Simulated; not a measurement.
# TmS2Rb, r2SCAN: a self-consistent calculation at fixed positions

Program: an electronic-structure code (development build), plane waves with its own PAW datasets. The cell is a known structure type with other elements put in, then strained and with its atoms displaced. It was generated, and needn't be a real material.

## Input

Lengths are in Å, energies in eV and positions fractional. Keys for the starting density, mixing and convergence are left out.

```yaml
crystal:
  lattice:
    - [2.150985, 3.46252, -0.059288]
    - [-1.961696, 3.353234, -0.031439]
    - [-0.115935, -2.371304, 7.730394]
  atoms:
    - { symbol: Tm, position: [0.516926, 0.44669, 0.481765] }
    - { symbol: S, position: [0.306355, 0.149933, 0.663493] }
    - { symbol: S, position: [0.734309, 0.787332, 0.334705] }
    - { symbol: Rb, position: [0.070755, 0.939412, 0.997696] }
kpoints:
  mp_grid: { grid: [5, 5, 3], shift: [0.5, 0.5, 0.0] }
magnetization:
  spin_polarized: false
scf:
  occupations: { method: fermi_dirac, width: 0.0107 }
  lower_state_search: standard
hamiltonian:
  pseudopotentials: { kind: paw }
  xc: r2scan
basis:
  ecutwfc: 500
```

## Result

- Free energy: -18018.1607 eV per cell, -4504.5402 eV per atom (its zero depends on the PAW datasets)
- Energy extrapolated to zero smearing: -18018.1583 eV per cell
- Valence electrons: 44
- k-points at the start of the run: 38
- Spin: not polarised

Electrons near each atom are the smooth valence density's integral over a sphere (radii in Å: Tm 1.40, S 1.32, Rb 1.40). The spheres may overlap, only waves up to 11 Å⁻¹ are summed, and the values aren't ionic charges.

| Atom | Electrons |
|---|---|
| Tm 1 | 21.03 |
| S 2 | 5.40 |
| S 3 | 5.53 |
| Rb 4 | 7.46 |

Long-wave Fourier components of the smooth valence density, as its integral over the cell times exp(-iG·r), in electrons:

| h k l | d, Å | Re | Im |
|---|---|---|---|
| 0 0 1 | 7.698 | -19.1 | -2.32 |
| 0 0 2 | 3.849 | 18.9 | 4.15 |
| 1 0 0 | 3.548 | -14.1 | -0.12 |
| 1 0 -1 | 3.465 | 16.1 | -5.26 |
| 0 1 0 | 3.397 | -8.61 | -3.16 |
| 1 1 -1 | 3.380 | -9.66 | -2.16 |
| 0 1 -1 | 3.295 | 14.4 | 4.12 |
| 1 1 0 | 3.242 | 14.6 | 3.02 |
| 1 0 1 | 3.024 | 24.9 | -2.26 |
| 1 1 -2 | 2.965 | 23.1 | -0.18 |
| 0 1 1 | 2.949 | 20.7 | 8.90 |
| 1 0 -2 | 2.876 | -6.22 | 2.59 |
| 0 1 -2 | 2.760 | -8.74 | 0.18 |
| 1 1 1 | 2.707 | -7.40 | -4.94 |

This state isn't known to be the ground state.
